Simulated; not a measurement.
# SnPd2Sc, a composed functional: a self-consistent calculation at fixed positions

Program: an electronic-structure code (development build), plane waves with its own PAW datasets. The cell is strained, with displaced atoms. It was generated, and needn't be a real material.

## Input

Lengths are in Å, energies in eV and positions fractional. Keys for the starting density, mixing and convergence are left out.

```yaml
crystal:
  lattice:
    - [-0.022902, 3.276205, 3.299163]
    - [3.31265, -0.026691, 3.302952]
    - [3.31267, 3.280014, -0.026711]
  atoms:
    - { symbol: Sn, position: [0.506512, 0.507892, 0.500873] }
    - { symbol: Pd, position: [0.246314, 0.272313, 0.245166] }
    - { symbol: Pd, position: [0.743367, 0.776494, 0.74432] }
    - { symbol: Sc, position: [0.978105, 0.0217, 0.029408] }
kpoints:
  mp_grid: { grid: [5, 5, 5], shift: [0.0, 0.5, 0.5] }
magnetization:
  spin_polarized: false
scf:
  occupations: { method: fermi_dirac }
  lower_state_search: "off"
hamiltonian:
  pseudopotentials: { kind: paw }
  xc: { exchange: { slater: 0.41, rpbe: 0.59 }, correlation: lyp }
basis:
  ecutwfc: 420
```

## Result

- Free energy: -21858.4040 eV per cell, -5464.6010 eV per atom (its zero depends on the PAW datasets)
- Energy extrapolated to zero smearing: -21858.3684 eV per cell
- Valence electrons: 61
- k-points at the start of the run: 63
- Spin: not polarised

Electrons near each atom are the smooth valence density's integral over a sphere (radii in Å: Sn 1.40, Pd 1.40, Sc 1.40). The spheres may overlap, only waves up to 11 Å⁻¹ are summed, and the values aren't ionic charges.

| Atom | Electrons |
|---|---|
| Sn 1 | 12.36 |
| Pd 2 | 17.35 |
| Pd 3 | 17.35 |
| Sc 4 | 9.58 |

Long-wave Fourier components of the smooth valence density, as the integral over the cell of the density times exp(-iG·r), in electrons:

| h k l | d, Å | Re | Im |
|---|---|---|---|
| 0 1 0 | 3.834 | -1.93 | -0.59 |
| 0 0 1 | 3.834 | -2.43 | -1.35 |
| 1 0 0 | 3.828 | -2.55 | 1.43 |
| 1 1 1 | 3.793 | -2.33 | -0.44 |
| 0 1 1 | 3.324 | -9.65 | 0.35 |
| 1 1 0 | 3.314 | -9.31 | 2.26 |
| 1 0 1 | 3.291 | -9.39 | -2.38 |
| 1 0 -1 | 2.355 | 29.4 | 1.33 |
| 1 -1 0 | 2.347 | 29.1 | 4.78 |
| 0 1 -1 | 2.346 | 29.2 | -3.44 |
| 1 2 1 | 2.339 | 28.6 | -6.82 |
| 1 1 2 | 2.331 | 28.9 | -3.39 |
| 2 1 1 | 2.325 | 29.2 | -2.08 |
| 1 -1 -1 | 2.008 | -1.28 | 1.79 |

This state isn't known to be the ground state.
